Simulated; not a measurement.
# Sn2Na6Zn, revPBE with spin-orbit coupling: a self-consistent calculation at fixed positions

Program: an electronic-structure code (development build), plane waves with its own PAW datasets. The cell is a crystal's, with a point defect. It was generated, and needn't be a real material.

## Input

Lengths are in Å, energies in eV and positions fractional. Keys for the starting density, mixing and convergence are left out.

```yaml
crystal:
  lattice:
    - [0.006735, 5.445898, -0.005801]
    - [5.013698, -2.71675, 0.009355]
    - [1.290429, 0.011385, -9.178635]
  atoms:
    - { symbol: Sn, position: [0.126661, 0.287103, 0.771468] }
    - { symbol: Na, position: [0.838971, 0.701656, 0.2473] }
    - { symbol: Zn, position: [0.022859, 0.004491, 0.016831] }
    - { symbol: Na, position: [0.464238, 0.909937, 0.735516] }
    - { symbol: Na, position: [0.542411, 0.057722, 0.268901] }
    - { symbol: Na, position: [0.287251, 0.567807, 0.066439] }
    - { symbol: Sn, position: [0.706902, 0.432518, 0.936999] }
    - { symbol: Na, position: [0.160485, 0.325718, 0.42297] }
    - { symbol: Na, position: [0.817761, 0.64642, 0.593403] }
kpoints:
  mp_grid: { grid: [4, 4, 2], shift: [0.5, 0.0, 0.5] }
magnetization:
  noncollinear: true
  spin_orbit: true
scf:
  occupations: { method: gaussian, width: 0.1703 }
hamiltonian:
  pseudopotentials: { kind: paw_fr }
  xc: revpbe
basis:
  ecutwfc: 420
```

## Result

- Free energy: -24317.6516 eV per cell, -2701.9613 eV per atom (its zero depends on the PAW datasets)
- Energy extrapolated to zero smearing: -24317.6215 eV per cell
- Valence electrons: 94
- k-points at the start of the run: 16
- Spin: spinor wavefunctions, with every site's spin moment under 0.01 μB

Electrons near each atom are the smooth valence density's integral over a sphere (radii in Å: Sn 1.40, Na 1.40, Zn 1.40). The spheres may overlap, only waves up to 11 Å⁻¹ are summed, and the values aren't ionic charges.

| Atom | Electrons |
|---|---|
| Sn 1 | 12.27 |
| Na 2 | 8.41 |
| Zn 3 | 11.16 |
| Na 4 | 8.25 |
| Na 5 | 8.26 |
| Na 6 | 8.32 |
| Sn 7 | 12.17 |
| Na 8 | 8.25 |
| Na 9 | 8.24 |

Long-wave Fourier components of the smooth valence density, as its integral over the cell times exp(-iG·r), in electrons:

| h k l | d, Å | Re | Im |
|---|---|---|---|
| 0 0 1 | 9.180 | 16.7 | 5.56 |
| 0 1 0 | 4.969 | -6.31 | -4.54 |
| 1 0 0 | 4.780 | 9.59 | 1.11 |
| 1 -1 0 | 4.771 | 10.6 | 0.67 |
| 0 1 1 | 4.646 | 7.25 | -5.88 |
| 0 0 2 | 4.590 | -3.11 | 2.10 |
| 1 0 1 | 4.364 | 5.81 | 1.93 |
| 1 -1 -1 | 4.350 | 7.36 | -3.51 |
| 0 1 -1 | 4.138 | -6.91 | 1.95 |
| 1 -1 1 | 4.127 | -1.13 | -3.06 |
| 1 0 -1 | 4.126 | -1.55 | -1.42 |
| 0 1 2 | 3.631 | 6.16 | -3.69 |
| 1 0 2 | 3.430 | 12.9 | -1.34 |
| 1 -1 -2 | 3.420 | 15.2 | -4.06 |

This state isn't known to be the ground state.
